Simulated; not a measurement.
# K2TeBr6Cl, a composed functional: a self-consistent calculation at fixed positions

Program: an electronic-structure code (development build), plane waves with its own PAW datasets. The cell is a crystal's, with a point defect. It was generated, and needn't be a real material.

## Input

Lengths are in Å, energies in eV and positions fractional. Keys for the starting density, mixing and convergence are left out.

```yaml
crystal:
  lattice:
    - [0.039376, 5.411398, 5.323929]
    - [5.528839, -0.047734, 5.411039]
    - [5.474588, 5.444257, 0.006517]
  atoms:
    - { symbol: K, position: [0.251263, 0.24049, 0.234092] }
    - { symbol: K, position: [0.750233, 0.753806, 0.726984] }
    - { symbol: Te, position: [0.012878, 0.992092, 0.987969] }
    - { symbol: Br, position: [0.669192, 0.275519, 0.273698] }
    - { symbol: Br, position: [0.255664, 0.75674, 0.233387] }
    - { symbol: Br, position: [0.286156, 0.71404, 0.721734] }
    - { symbol: Br, position: [0.721356, 0.283734, 0.754951] }
    - { symbol: Br, position: [0.237247, 0.248962, 0.760974] }
    - { symbol: Br, position: [0.748417, 0.752022, 0.274781] }
    - { symbol: Cl, position: [0.617506, 0.420275, 0.430294] }
kpoints:
  mp_grid: { grid: [3, 3, 3], shift: [0.0, 0.0, 0.0] }
magnetization:
  spin_polarized: false
scf:
  occupations: { method: fermi_dirac }
  lower_state_search: "off"
hamiltonian:
  pseudopotentials: { kind: paw }
  xc: { exchange: slater, correlation: pbe }
basis:
  ecutwfc: 420
```

## Result

- Free energy: -26675.0792 eV per cell, -2667.5079 eV per atom (its zero depends on the PAW datasets)
- Energy extrapolated to zero smearing: -26675.0345 eV per cell
- Valence electrons: 83
- k-points at the start of the run: 14
- Spin: not polarised

Electrons near each atom are the smooth valence density's integral over a sphere (radii in Å: K 1.40, Te 1.40, Br 1.40, Cl 1.28). The spheres may overlap, only waves up to 11 Å⁻¹ are summed, and the values aren't ionic charges.

| Atom | Electrons |
|---|---|
| K 1 | 7.76 |
| K 2 | 7.76 |
| Te 3 | 13.91 |
| Br 4 | 6.70 |
| Br 5 | 6.00 |
| Br 6 | 5.94 |
| Br 7 | 6.02 |
| Br 8 | 6.03 |
| Br 9 | 6.03 |
| Cl 10 | 6.69 |

Long-wave Fourier components of the smooth valence density, as its integral over the cell times exp(-iG·r), in electrons:

| h k l | d, Å | Re | Im |
|---|---|---|---|
| 0 1 0 | 6.346 | 6.14 | -1.90 |
| 1 1 1 | 6.271 | 9.40 | -0.44 |
| 0 0 1 | 6.261 | 6.47 | -1.25 |
| 1 0 0 | 6.210 | 4.37 | 2.04 |
| 0 1 1 | 5.481 | 13.5 | 1.31 |
| 1 0 1 | 5.451 | 14.6 | -3.67 |
| 1 1 0 | 5.363 | 14.5 | -1.12 |
| 1 -1 0 | 3.870 | 17.9 | -7.83 |
| 1 2 1 | 3.867 | 18.4 | 3.44 |
| 1 1 2 | 3.860 | 18.2 | 3.85 |
| 0 1 -1 | 3.852 | 19.3 | -0.70 |
| 1 0 -1 | 3.801 | 17.4 | -9.09 |
| 2 1 1 | 3.795 | 17.7 | 1.07 |
| 0 2 1 | 3.320 | 11.1 | -1.82 |

This state isn't known to be the ground state.
